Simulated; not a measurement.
# Cd2RbCsY2Se6, a composed functional: a self-consistent calculation at fixed positions

Program: an electronic-structure code (development build), plane waves with its own PAW datasets. The cell is a crystal's, with a point defect. It was generated, and needn't be a real material.

## Input

Lengths are in Å, energies in eV and positions fractional. Keys for the starting density, mixing and convergence are left out.

```yaml
crystal:
  lattice:
    - [4.145336, -0.045417, 0.042359]
    - [2.157848, -7.890048, 0.055627]
    - [-0.110316, 0.047835, -10.70304]
  atoms:
    - { symbol: Cd, position: [0.45329, 0.08973, 0.755494] }
    - { symbol: Cd, position: [0.543231, 0.909043, 0.252157] }
    - { symbol: Rb, position: [0.736634, 0.505165, 0.74228] }
    - { symbol: Cs, position: [0.257265, 0.484704, 0.251248] }
    - { symbol: "Y", position: [0.987147, 0.001208, 0.997717] }
    - { symbol: "Y", position: [0.993393, 0.002058, 0.502253] }
    - { symbol: Se, position: [0.374042, 0.235316, 0.959772] }
    - { symbol: Se, position: [0.643918, 0.748209, 0.463805] }
    - { symbol: Se, position: [0.626684, 0.765567, 0.044247] }
    - { symbol: Se, position: [0.378956, 0.240309, 0.535925] }
    - { symbol: Se, position: [0.072538, 0.873426, 0.750282] }
    - { symbol: Se, position: [0.935741, 0.119574, 0.246566] }
kpoints:
  mp_grid: { grid: [5, 3, 2], shift: [0.5, 0.0, 0.5] }
magnetization:
  spin_polarized: false
scf:
  occupations: { method: fermi_dirac }
  lower_state_search: "off"
hamiltonian:
  pseudopotentials: { kind: paw }
  xc: { exchange: r2scan, correlation: pbesol }
total_charge: -1
basis:
  ecutwfc: 500
```

## Result

- Free energy: -66181.6079 eV per cell, -5515.1340 eV per atom (its zero depends on the PAW datasets)
- Energy extrapolated to zero smearing: -66181.5090 eV per cell
- Valence electrons: 177
- k-points at the start of the run: 15
- Spin: not polarised

Electrons near each atom are the smooth valence density's integral over a sphere (radii in Å: Cd 1.40, Rb 1.40, Cs 1.40, Y 1.40, Se 1.40). The spheres may overlap, only waves up to 11 Å⁻¹ are summed, and the values aren't ionic charges.

| Atom | Electrons |
|---|---|
| Cd 1 | 18.90 |
| Cd 2 | 18.91 |
| Rb 3 | 7.47 |
| Cs 4 | 6.72 |
| Y 5 | 8.92 |
| Y 6 | 8.86 |
| Se 7 | 15.26 |
| Se 8 | 15.17 |
| Se 9 | 15.25 |
| Se 10 | 15.19 |
| Se 11 | 15.24 |
| Se 12 | 15.26 |

Long-wave Fourier components of the smooth valence density, as its integral over the cell times exp(-iG·r), in electrons:

| h k l | d, Å | Re | Im |
|---|---|---|---|
| 0 0 1 | 10.701 | -0.01 | 0.06 |
| 0 1 0 | 7.866 | 60.6 | -0.02 |
| 0 1 -1 | 6.364 | -9.34 | -0.32 |
| 0 1 1 | 6.312 | 15.2 | -1.18 |
| 0 0 2 | 5.351 | -9.07 | -0.02 |
| 0 1 -2 | 4.442 | -19.6 | -1.65 |
| 0 1 2 | 4.407 | -16.2 | 0.20 |
| 1 1 0 | 4.029 | -31.6 | 0.06 |
| 1 0 0 | 3.986 | -29.0 | 2.11 |
| 0 2 0 | 3.933 | -13.2 | -1.36 |
| 1 1 -1 | 3.798 | 14.8 | -0.90 |
| 1 0 -1 | 3.757 | -18.7 | -0.96 |
| 1 1 1 | 3.743 | -15.6 | 1.12 |
| 1 0 1 | 3.714 | 17.5 | -1.57 |

This state isn't known to be the ground state.
